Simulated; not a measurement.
# CrS2Li, PBE: a self-consistent calculation at fixed positions

Program: an electronic-structure code (development build), plane waves with its own PAW datasets. The cell is strained, with displaced atoms. It was generated, and needn't be a real material.

## Input

Lengths are in Å, energies in eV and positions fractional. Keys for the starting density, mixing and convergence are left out.

```yaml
crystal:
  lattice:
    - [1.744231, 3.005459, -0.007577]
    - [-1.677607, 2.966994, -0.010371]
    - [0.004867, -0.01805, 5.88056]
  atoms:
    - { symbol: Cr, position: [0.010948, 0.010606, 0.009591] }
    - { symbol: S, position: [0.356534, 0.311666, 0.237302] }
    - { symbol: S, position: [0.671836, 0.661289, 0.782566] }
    - { symbol: Li, position: [0.972483, 0.00214, 0.47872] }
kpoints:
  mp_grid: { grid: [6, 6, 3], shift: [0.5, 0.0, 0.5] }
magnetization:
  spin_polarized: false
scf:
  occupations: { method: fermi_dirac }
  lower_state_search: "off"
hamiltonian:
  pseudopotentials: { kind: paw }
  xc: pbe
basis:
  ecutwfc: 420
```

## Result

- Free energy: -5389.5614 eV per cell, -1347.3903 eV per atom (its zero depends on the PAW datasets)
- Energy extrapolated to zero smearing: -5389.4708 eV per cell
- Valence electrons: 29
- k-points at the start of the run: 54
- Spin: not polarised

Electrons near each atom are the smooth valence density's integral over a sphere (radii in Å: Cr 1.40, S 1.32, Li 1.40). The spheres may overlap, only waves up to 11 Å⁻¹ are summed, and the values aren't ionic charges.

| Atom | Electrons |
|---|---|
| Cr 1 | 13.56 |
| S 2 | 5.49 |
| S 3 | 5.43 |
| Li 4 | 2.94 |

Long-wave Fourier components of the smooth valence density, as the integral over the cell of the density times exp(-iG·r), in electrons:

| h k l | d, Å | Re | Im |
|---|---|---|---|
| 0 0 1 | 5.880 | 11.2 | -1.17 |
| 1 0 0 | 2.998 | 8.28 | -0.06 |
| 1 1 0 | 2.986 | 8.49 | -0.95 |
| 0 0 2 | 2.940 | 6.01 | 0.01 |
| 0 1 0 | 2.940 | 8.75 | -0.86 |
| 1 0 -1 | 2.672 | 10.0 | -0.23 |
| 1 0 1 | 2.669 | 3.14 | -1.06 |
| 1 1 -1 | 2.669 | 2.95 | -0.94 |
| 1 1 1 | 2.656 | 10.0 | -2.42 |
| 0 1 -1 | 2.635 | 10.1 | 0.69 |
| 0 1 1 | 2.625 | 2.90 | -1.39 |
| 1 1 -2 | 2.101 | 8.88 | -0.25 |
| 1 0 -2 | 2.101 | 9.88 | 0.27 |
| 1 0 2 | 2.097 | 8.71 | -0.76 |

This state isn't known to be the ground state. Spin polarisation was switched off, and a magnetic state may lie much lower.
